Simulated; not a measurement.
# CSm3In, r2SCAN: a self-consistent calculation at fixed positions

Program: an electronic-structure code (development build), plane waves with its own PAW datasets. The cell is a known structure type with other elements put in, then strained and with its atoms displaced. It was generated, and needn't be a real material.

## Input

Lengths are in Å, energies in eV and positions fractional. Keys for the starting density, mixing and convergence are left out.

```yaml
crystal:
  lattice:
    - [4.863445, -7.1e-05, 0.000214]
    - [-7.1e-05, 4.86492, 0.000169]
    - [0.000214, 0.000169, 4.863393]
  atoms:
    - { symbol: C, position: [0.533112, 0.487714, 0.472271] }
    - { symbol: Sm, position: [0.478509, 0.468377, 0.977464], spin: 5.0 }
    - { symbol: Sm, position: [0.994109, 0.545428, 0.523358], spin: 5.0 }
    - { symbol: Sm, position: [0.466614, 0.046257, 0.460335], spin: 5.0 }
    - { symbol: In, position: [0.04323, 0.027947, 0.961648] }
kpoints:
  mp_grid: { grid: [4, 4, 4], shift: [0.0, 0.0, 0.0] }
magnetization:
  spin_polarized: true
scf:
  occupations: { method: cold, width: 0.0204 }
hamiltonian:
  pseudopotentials: { kind: paw }
  xc: r2scan
basis:
  ecutwfc: 500
```

## Result

- Free energy: -30638.3655 eV per cell, -6127.6731 eV per atom (its zero depends on the PAW datasets)
- Energy extrapolated to zero smearing: -30638.3656 eV per cell
- Valence electrons: 65
- k-points at the start of the run: 36
- Spin: collinear
- Total spin moment of the cell: about 16.6 μB

Electrons near each atom are the smooth valence density's integral over a sphere (radii in Å: C 1.06, Sm 1.40, In 1.40). The spheres may overlap, only waves up to 11 Å⁻¹ are summed, and the values aren't ionic charges. The spin moments are the program's own, from other spheres that don't overlap.

| Atom | Electrons | Spin moment, μB |
|---|---|---|
| C 1 | 3.88 | -0.32 |
| Sm 2 | 13.88 | 5.26 |
| Sm 3 | 13.88 | 5.18 |
| Sm 4 | 13.96 | 5.10 |
| In 5 | 11.63 | 0.02 |

Long-wave Fourier components of the smooth valence density, as its integral over the cell times exp(-iG·r), in electrons:

| h k l | d, Å | Re | Im |
|---|---|---|---|
| 0 1 0 | 4.865 | -5.22 | -4.62 |
| 1 0 0 | 4.863 | -5.23 | -5.81 |
| 0 0 1 | 4.863 | -5.17 | 2.39 |
| 0 1 1 | 3.440 | 1.14 | -5.64 |
| 1 -1 0 | 3.439 | 3.13 | -10.1 |
| 1 1 0 | 3.439 | 0.49 | 2.34 |
| 0 1 -1 | 3.439 | 2.18 | -0.57 |
| 1 0 1 | 3.439 | 1.03 | 2.34 |
| 1 0 -1 | 3.439 | 0.46 | -7.36 |
| 1 1 1 | 2.808 | 27.3 | 0.39 |
| 1 -1 1 | 2.808 | 26.7 | 8.88 |
| 1 -1 -1 | 2.808 | 27.7 | 2.75 |
| 1 1 -1 | 2.808 | 27.0 | -5.74 |
| 0 2 0 | 2.433 | 25.5 | -6.52 |

This state isn't known to be the ground state. An open f shell has many self-consistent states, and a run often ends in a higher one.
